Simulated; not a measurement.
# Na3F3O3Mo, r2SCAN: a self-consistent calculation at fixed positions

Program: an electronic-structure code (development build), plane waves with its own PAW datasets. The cell matches entry 1532726 of the Crystallography Open Database, at 1.005 times its volume per atom.

## Input

Lengths are in Å, energies in eV and positions fractional. Keys for the starting density, mixing and convergence are left out.

```yaml
crystal:
  lattice:
    - [5.84703669, 0.0, 0.0]
    - [3.12714001, 4.94053467, 0.0]
    - [3.12714001, 1.72157962, 4.63087549]
  atoms:
    - { symbol: Na, position: [0.7725, 0.7725, 0.7725] }
    - { symbol: F, position: [0.6474, 0.1754, 0.868] }
    - { symbol: F, position: [0.868, 0.6474, 0.1754] }
    - { symbol: F, position: [0.1754, 0.868, 0.6474] }
    - { symbol: O, position: [0.3081, 0.7458, 0.0994] }
    - { symbol: O, position: [0.0994, 0.3081, 0.7458] }
    - { symbol: O, position: [0.7458, 0.0994, 0.3081] }
    - { symbol: Mo, position: [0.0, 0.0, 0.0] }
    - { symbol: Na, position: [0.2651, 0.2651, 0.2651] }
    - { symbol: Na, position: [0.49, 0.49, 0.49] }
kpoints:
  mp_grid: { grid: [4, 4, 4], shift: [0.5, 0.5, 0.5] }
magnetization:
  spin_polarized: false
scf:
  occupations: { method: fermi_dirac }
  lower_state_search: "off"
hamiltonian:
  pseudopotentials: { kind: paw }
  xc: r2scan
basis:
  ecutwfc: 500
```

## Result

- Free energy: -13578.2901 eV per cell, -1357.8290 eV per atom (its zero depends on the PAW datasets)
- Energy extrapolated to zero smearing: -13578.2901 eV per cell
- Valence electrons: 80
- k-points at the start of the run: 12
- Spin: not polarised

Electrons near each atom are the smooth valence density's integral over a sphere (radii in Å: Na 1.40, F 0.96, O 0.95, Mo 1.40). The spheres may overlap, only waves up to 11 Å⁻¹ are summed, and the values aren't ionic charges.

| Atom | Electrons |
|---|---|
| Na 1 | 8.37 |
| F 2 | 6.76 |
| F 3 | 6.76 |
| F 4 | 6.76 |
| O 5 | 5.75 |
| O 6 | 5.75 |
| O 7 | 5.75 |
| Mo 8 | 13.97 |
| Na 9 | 8.35 |
| Na 10 | 8.40 |

Long-wave Fourier components of the smooth valence density, as its integral over the cell times exp(-iG·r), in electrons:

| h k l | d, Å | Re | Im |
|---|---|---|---|
| 1 1 1 | 4.856 | 4.17 | 3.49 |
| 1 0 0 | 4.631 | 8.61 | 0.80 |
| 0 0 1 | 4.631 | 8.61 | 0.80 |
| 0 1 0 | 4.631 | 8.61 | 0.80 |
| 1 0 1 | 4.057 | 8.49 | 8.60 |
| 1 1 0 | 4.057 | 8.49 | 8.60 |
| 0 1 1 | 4.057 | 8.49 | 8.60 |
| 1 1 2 | 2.920 | 20.2 | -5.96 |
| 1 2 1 | 2.920 | 20.2 | -5.96 |
| 2 1 1 | 2.920 | 20.2 | -5.96 |
| 0 1 -1 | 2.820 | 14.8 | -1.95 |
| 1 0 -1 | 2.820 | 14.8 | 1.95 |
| 1 -1 0 | 2.820 | 14.8 | -1.95 |
| 2 1 2 | 2.502 | -1.29 | -4.50 |

This state isn't known to be the ground state.
